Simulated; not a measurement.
# NaO2Rh, PBEsol with spin-orbit coupling: a self-consistent calculation at fixed positions

Program: an electronic-structure code (development build), plane waves with its own PAW datasets. The cell is strained, with displaced atoms. It was generated, and needn't be a real material.

## Input

Lengths are in Å, energies in eV and positions fractional. Keys for the starting density, mixing and convergence are left out.

```yaml
crystal:
  lattice:
    - [3.171939, 0.026933, 0.014522]
    - [-1.562644, 2.61056, -0.011959]
    - [0.008718, -1.758414, 4.883994]
  atoms:
    - { symbol: Na, position: [0.975128, 0.99504, 0.999202] }
    - { symbol: O, position: [0.215492, 0.470541, 0.702728] }
    - { symbol: O, position: [0.762393, 0.534793, 0.289144] }
    - { symbol: Rh, position: [0.508567, 0.998765, 0.508682], spin: 1, spin_axis: [0.00168, -0.33875, 0.94088] }
kpoints:
  mp_grid: { grid: [7, 7, 4], shift: [0.0, 0.0, 0.5] }
magnetization:
  noncollinear: true
  spin_orbit: true
scf:
  occupations: { method: gaussian, width: 0.061 }
hamiltonian:
  pseudopotentials: { kind: paw_fr }
  xc: pbesol
basis:
  ecutwfc: 420
```

## Result

- Free energy: -8937.4990 eV per cell, -2234.3747 eV per atom (its zero depends on the PAW datasets)
- Energy extrapolated to zero smearing: -8937.4990 eV per cell
- Valence electrons: 38
- k-points at the start of the run: 196
- Spin: spinor wavefunctions, with every site's spin moment under 0.01 μB

Electrons near each atom are the smooth valence density's integral over a sphere (radii in Å: Na 1.40, O 0.95, Rh 1.40). The spheres may overlap, only waves up to 11 Å⁻¹ are summed, and the values aren't ionic charges.

| Atom | Electrons |
|---|---|
| Na 1 | 8.69 |
| O 2 | 5.71 |
| O 3 | 5.66 |
| Rh 4 | 16.77 |

Long-wave Fourier components of the smooth valence density, as the integral over the cell of the density times exp(-iG·r), in electrons:

| h k l | d, Å | Re | Im |
|---|---|---|---|
| 0 0 1 | 4.881 | -9.00 | 0.71 |
| 1 0 0 | 2.692 | -2.20 | 1.60 |
| 1 -1 0 | 2.644 | -2.81 | 1.39 |
| 0 1 -1 | 2.584 | -2.50 | -0.43 |
| 1 0 -1 | 2.557 | 7.50 | 0.60 |
| 1 -1 1 | 2.536 | 7.55 | -1.12 |
| 0 1 0 | 2.467 | 7.44 | 0.38 |
| 0 0 2 | 2.440 | 8.17 | -1.21 |
| 1 0 1 | 2.198 | 19.3 | 0.66 |
| 1 -1 -1 | 2.159 | 19.3 | 1.01 |
| 0 1 -2 | 2.136 | 19.0 | 0.56 |
| 1 0 -2 | 1.993 | 0.79 | 0.44 |
| 1 -1 2 | 1.992 | 1.39 | 2.22 |
| 0 1 1 | 1.950 | 1.35 | 0.51 |

This state isn't known to be the ground state.
